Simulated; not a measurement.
# LuBi2O4Br, PBE: a self-consistent calculation at fixed positions

Program: an electronic-structure code (development build), plane waves with its own PAW datasets. The cell matches entry 1526531 of the Crystallography Open Database, at 1.046 times its volume per atom.

## Input

Lengths are in Å, energies in eV and positions fractional. Keys for the starting density, mixing and convergence are left out.

```yaml
crystal:
  lattice:
    - [3.898641, 0.0, 0.0]
    - [0.0, 3.898641, 0.0]
    - [0.0, 0.0, 9.257344]
  atoms:
    - { symbol: Lu, position: [0.0, 0.0, 0.0] }
    - { symbol: Bi, position: [0.5, 0.5, 0.7293] }
    - { symbol: Bi, position: [0.5, 0.5, 0.2707] }
    - { symbol: O, position: [0.5, 0.0, 0.854] }
    - { symbol: O, position: [0.0, 0.5, 0.854] }
    - { symbol: O, position: [0.5, 0.0, 0.146] }
    - { symbol: O, position: [0.0, 0.5, 0.146] }
    - { symbol: Br, position: [0.0, 0.0, 0.5] }
kpoints:
  mp_grid: { grid: [5, 5, 2], shift: [0.0, 0.0, 0.5] }
magnetization:
  spin_polarized: false
scf:
  occupations: { method: fermi_dirac }
  lower_state_search: "off"
hamiltonian:
  pseudopotentials: { kind: paw }
  xc: pbe
basis:
  ecutwfc: 420
```

## Result

- Free energy: -44584.0888 eV per cell, -5573.0111 eV per atom (its zero depends on the PAW datasets)
- Energy extrapolated to zero smearing: -44584.0888 eV per cell
- Valence electrons: 86
- k-points at the start of the run: 6
- Spin: not polarised

Electrons near each atom are the smooth valence density's integral over a sphere (radii in Å: Lu 1.40, Bi 1.40, O 0.95, Br 1.40). The spheres may overlap, only waves up to 11 Å⁻¹ are summed, and the values aren't ionic charges.

| Atom | Electrons |
|---|---|
| Lu 1 | 22.88 |
| Bi 2 | 12.69 |
| Bi 3 | 12.69 |
| O 4 | 5.67 |
| O 5 | 5.67 |
| O 6 | 5.67 |
| O 7 | 5.67 |
| Br 8 | 6.07 |

Long-wave Fourier components of the smooth valence density, as its integral over the cell times exp(-iG·r), in electrons:

| h k l | d, Å | Re | Im |
|---|---|---|---|
| 0 0 1 | 9.257 | 28.0 | 0.00 |
| 0 0 2 | 4.629 | -1.12 | 0.00 |
| 0 1 0 | 3.899 | 4.17 | 0.00 |
| 1 0 0 | 3.899 | 4.17 | 0.00 |
| 0 1 1 | 3.593 | 17.6 | 0.00 |
| 0 1 -1 | 3.593 | 17.6 | 0.00 |
| 1 0 1 | 3.593 | 17.6 | 0.00 |
| 1 0 -1 | 3.593 | 17.6 | 0.00 |
| 0 0 3 | 3.086 | 3.57 | 0.00 |
| 0 1 2 | 2.982 | 35.0 | 0.00 |
| 0 1 -2 | 2.982 | 35.0 | 0.00 |
| 1 0 2 | 2.982 | 35.0 | 0.00 |
| 1 0 -2 | 2.982 | 35.0 | 0.00 |
| 1 1 0 | 2.757 | 15.9 | 0.00 |

This state isn't known to be the ground state.
